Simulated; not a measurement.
# Hf10Si6, r2SCAN: a self-consistent calculation at fixed positions

Program: an electronic-structure code (development build), plane waves with its own PAW datasets. The cell is a known structure type with other elements put in, at an estimated volume. It was generated, and needn't be a real material.

## Input

Lengths are in Å, energies in eV and positions fractional. Keys for the starting density, mixing and convergence are left out.

```yaml
crystal:
  lattice:
    - [3.973884, 6.882964, 0.0]
    - [-3.973884, 6.882964, 0.0]
    - [0.0, 0.0, 5.666852]
  atoms:
    - { symbol: Hf, position: [0.3333, 0.3334, 0.0] }
    - { symbol: Hf, position: [0.6666, 0.6667, 0.5] }
    - { symbol: Hf, position: [0.6667, 0.6666, 0.0] }
    - { symbol: Hf, position: [0.3334, 0.3333, 0.5] }
    - { symbol: Si, position: [0.61, 0.39, 0.25] }
    - { symbol: Si, position: [0.61, 0.0, 0.75] }
    - { symbol: Si, position: [0.0, 0.61, 0.25] }
    - { symbol: Si, position: [0.39, 0.61, 0.75] }
    - { symbol: Si, position: [0.39, 0.0, 0.25] }
    - { symbol: Si, position: [0.0, 0.39, 0.75] }
    - { symbol: Hf, position: [0.25, 0.75, 0.25] }
    - { symbol: Hf, position: [0.25, 0.0, 0.75] }
    - { symbol: Hf, position: [0.0, 0.25, 0.25] }
    - { symbol: Hf, position: [0.75, 0.25, 0.75] }
    - { symbol: Hf, position: [0.75, 0.0, 0.25] }
    - { symbol: Hf, position: [0.0, 0.75, 0.75] }
kpoints:
  mp_grid: { grid: [3, 3, 3], shift: [0.0, 0.0, 0.0] }
magnetization:
  spin_polarized: false
scf:
  occupations: { method: fermi_dirac }
  lower_state_search: "off"
hamiltonian:
  pseudopotentials: { kind: paw }
  xc: r2scan
basis:
  ecutwfc: 500
```

## Result

- Free energy: -161177.0720 eV per cell, -10073.5670 eV per atom (its zero depends on the PAW datasets)
- Energy extrapolated to zero smearing: -161176.8980 eV per cell
- Valence electrons: 284
- k-points at the start of the run: 10
- Spin: not polarised

Electrons near each atom are the smooth valence density's integral over a sphere (radii in Å: Hf 1.40, Si 1.40). The spheres may overlap, only waves up to 11 Å⁻¹ are summed, and the values aren't ionic charges.

| Atom | Electrons |
|---|---|
| Hf 1 | 24.13 |
| Hf 2 | 24.13 |
| Hf 3 | 24.13 |
| Hf 4 | 24.13 |
| Si 5 | 3.54 |
| Si 6 | 3.54 |
| Si 7 | 3.54 |
| Si 8 | 3.54 |
| Si 9 | 3.54 |
| Si 10 | 3.54 |
| Hf 11 | 23.87 |
| Hf 12 | 23.86 |
| Hf 13 | 23.86 |
| Hf 14 | 23.87 |
| Hf 15 | 23.86 |
| Hf 16 | 23.86 |

Long-wave Fourier components of the smooth valence density, as its integral over the cell times exp(-iG·r), in electrons:

| h k l | d, Å | Re | Im |
|---|---|---|---|
| 1 0 0 | 6.883 | -3.54 | 0.00 |
| 0 1 0 | 6.883 | -3.54 | 0.00 |
| 1 1 0 | 6.883 | -3.51 | 0.00 |
| 0 1 1 | 4.375 | -0.02 | 0.00 |
| 0 1 -1 | 4.375 | -0.02 | 0.00 |
| 1 0 1 | 4.375 | 0.02 | 0.00 |
| 1 0 -1 | 4.375 | 0.02 | 0.00 |
| 1 -1 0 | 3.974 | 35.4 | 0.00 |
| 2 1 0 | 3.974 | 35.4 | 0.00 |
| 1 2 0 | 3.974 | 35.4 | 0.00 |
| 2 0 0 | 3.442 | -71.5 | 0.00 |
| 0 2 0 | 3.442 | -71.5 | 0.00 |
| 2 2 0 | 3.442 | -71.5 | 0.00 |
| 1 -1 1 | 3.254 | 66.8 | 0.00 |

This state isn't known to be the ground state.
